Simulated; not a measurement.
# Ge2N8Co4, r2SCAN: a self-consistent calculation at fixed positions

Program: an electronic-structure code (development build), plane waves with its own PAW datasets. The cell is a known structure type with other elements put in, at an estimated volume. It was generated, and needn't be a real material.

## Input

Lengths are in Å, energies in eV and positions fractional. Keys for the starting density, mixing and convergence are left out.

```yaml
crystal:
  lattice:
    - [0.0, 4.20413705, 4.20413705]
    - [4.20413705, 0.0, 4.20413705]
    - [4.20413705, 4.20413705, 0.0]
  atoms:
    - { symbol: Ge, position: [0.0, 0.0, 0.0] }
    - { symbol: Ge, position: [0.25, 0.25, 0.25] }
    - { symbol: "N", position: [0.375, 0.375, 0.375] }
    - { symbol: "N", position: [0.375, 0.875, 0.875] }
    - { symbol: "N", position: [0.375, 0.375, 0.875] }
    - { symbol: "N", position: [0.875, 0.375, 0.875] }
    - { symbol: "N", position: [0.875, 0.375, 0.375] }
    - { symbol: "N", position: [0.875, 0.875, 0.875] }
    - { symbol: "N", position: [0.375, 0.875, 0.375] }
    - { symbol: "N", position: [0.875, 0.875, 0.375] }
    - { symbol: Co, position: [0.625, 0.625, 0.625] }
    - { symbol: Co, position: [0.125, 0.625, 0.625] }
    - { symbol: Co, position: [0.625, 0.625, 0.125] }
    - { symbol: Co, position: [0.625, 0.125, 0.625] }
kpoints:
  mp_grid: { grid: [4, 4, 4], shift: [0.0, 0.0, 0.0] }
magnetization:
  spin_polarized: false
scf:
  occupations: { method: fermi_dirac }
  lower_state_search: "off"
hamiltonian:
  pseudopotentials: { kind: paw }
  xc: r2scan
basis:
  ecutwfc: 500
```

## Result

- Free energy: -32203.3805 eV per cell, -2300.2415 eV per atom (its zero depends on the PAW datasets)
- Energy extrapolated to zero smearing: -32203.2258 eV per cell
- Valence electrons: 136
- k-points at the start of the run: 8
- Spin: not polarised

Electrons near each atom are the smooth valence density's integral over a sphere (radii in Å: Ge 1.40, N 1.02, Co 1.39). The spheres may overlap, only waves up to 11 Å⁻¹ are summed, and the values aren't ionic charges.

| Atom | Electrons |
|---|---|
| Ge 1 | 14.40 |
| Ge 2 | 14.40 |
| N 3 | 4.83 |
| N 4 | 4.83 |
| N 5 | 4.83 |
| N 6 | 4.83 |
| N 7 | 4.83 |
| N 8 | 4.83 |
| N 9 | 4.83 |
| N 10 | 4.83 |
| Co 11 | 16.72 |
| Co 12 | 16.72 |
| Co 13 | 16.72 |
| Co 14 | 16.72 |

Long-wave Fourier components of the smooth valence density, as its integral over the cell times exp(-iG·r), in electrons:

| h k l | d, Å | Re | Im |
|---|---|---|---|
| 0 0 1 | 4.854 | -9.32 | 9.32 |
| 0 1 0 | 4.854 | -9.32 | 9.32 |
| 1 0 0 | 4.854 | -9.32 | 9.32 |
| 1 1 1 | 4.854 | -9.32 | -9.32 |
| 0 1 -1 | 2.973 | 18.9 | 0.00 |
| 1 0 -1 | 2.973 | 18.9 | 0.00 |
| 1 1 2 | 2.973 | 18.9 | 0.00 |
| 1 2 1 | 2.973 | 18.9 | 0.00 |
| 1 -1 0 | 2.973 | 18.9 | 0.00 |
| 2 1 1 | 2.973 | 18.9 | 0.00 |
| 0 1 2 | 2.535 | 24.8 | 24.8 |
| 0 2 1 | 2.535 | 24.8 | 24.8 |
| 1 0 2 | 2.535 | 24.8 | 24.8 |
| 1 1 -1 | 2.535 | 24.8 | -24.8 |

This state isn't known to be the ground state.
